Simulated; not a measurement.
# La4S8Cu4, PBE: a self-consistent calculation at fixed positions

Program: an electronic-structure code (development build), plane waves with its own PAW datasets. The cell is strained, with displaced atoms. It was generated, and needn't be a real material.

## Input

Lengths are in Å, energies in eV and positions fractional. Keys for the starting density, mixing and convergence are left out.

```yaml
crystal:
  lattice:
    - [6.404636, 0.060857, -0.038041]
    - [0.067218, 7.399622, 0.080573]
    - [-1.057229, 0.065775, 6.98674]
  atoms:
    - { symbol: La, position: [0.813085, 0.056403, 0.154042] }
    - { symbol: La, position: [0.179534, 0.586476, 0.332039] }
    - { symbol: La, position: [0.210198, 0.955674, 0.775935] }
    - { symbol: La, position: [0.820934, 0.428191, 0.700605] }
    - { symbol: S, position: [0.44927, 0.621345, 0.687498] }
    - { symbol: S, position: [0.579555, 0.173308, 0.764958] }
    - { symbol: S, position: [0.554469, 0.402996, 0.310357] }
    - { symbol: S, position: [0.361655, 0.884614, 0.206724] }
    - { symbol: Cu, position: [0.410431, 0.156044, 0.394899] }
    - { symbol: Cu, position: [0.570658, 0.656064, 0.054796] }
    - { symbol: Cu, position: [0.56467, 0.89637, 0.581601] }
    - { symbol: Cu, position: [0.413919, 0.373515, 0.920729] }
    - { symbol: S, position: [0.076872, 0.225192, 0.498296] }
    - { symbol: S, position: [0.899299, 0.712915, 0.024232] }
    - { symbol: S, position: [0.874535, 0.784049, 0.490239] }
    - { symbol: S, position: [0.093506, 0.297115, 0.004625] }
kpoints:
  mp_grid: { grid: [3, 3, 3], shift: [0.0, 0.5, 0.0] }
magnetization:
  spin_polarized: false
scf:
  occupations: { method: fermi_dirac }
  lower_state_search: "off"
hamiltonian:
  pseudopotentials: { kind: paw }
  xc: pbe
basis:
  ecutwfc: 420
```

## Result

- Free energy: -58738.2681 eV per cell, -3671.1418 eV per atom (its zero depends on the PAW datasets)
- Energy extrapolated to zero smearing: -58738.2667 eV per cell
- Valence electrons: 168
- k-points at the start of the run: 14
- Spin: not polarised

Electrons near each atom are the smooth valence density's integral over a sphere (radii in Å: La 1.40, S 1.32, Cu 1.40). The spheres may overlap, only waves up to 11 Å⁻¹ are summed, and the values aren't ionic charges.

| Atom | Electrons |
|---|---|
| La 1 | 8.14 |
| La 2 | 8.29 |
| La 3 | 8.16 |
| La 4 | 8.37 |
| S 5 | 5.48 |
| S 6 | 5.58 |
| S 7 | 5.44 |
| S 8 | 5.38 |
| Cu 9 | 18.69 |
| Cu 10 | 18.59 |
| Cu 11 | 18.64 |
| Cu 12 | 18.67 |
| S 13 | 5.45 |
| S 14 | 5.50 |
| S 15 | 5.41 |
| S 16 | 5.45 |

Long-wave Fourier components of the smooth valence density, as its integral over the cell times exp(-iG·r), in electrons:

| h k l | d, Å | Re | Im |
|---|---|---|---|
| 0 1 0 | 7.397 | 0.32 | -2.37 |
| 0 0 1 | 6.979 | 0.08 | 1.24 |
| 1 0 0 | 6.326 | -50.7 | -4.23 |
| 0 1 1 | 5.133 | -27.4 | 1.30 |
| 1 0 -1 | 5.099 | 3.44 | 5.66 |
| 0 1 -1 | 5.022 | -30.5 | 4.95 |
| 1 1 0 | 4.860 | -18.6 | 0.29 |
| 1 -1 0 | 4.757 | 17.0 | 0.21 |
| 1 0 1 | 4.361 | -4.55 | -0.30 |
| 1 1 -1 | 4.201 | 19.6 | -4.40 |
| 1 -1 -1 | 4.195 | 32.1 | 7.20 |
| 1 1 1 | 3.805 | 34.9 | -0.58 |
| 1 -1 1 | 3.711 | 30.7 | 3.43 |
| 0 2 0 | 3.699 | -6.75 | 1.82 |

This state isn't known to be the ground state.
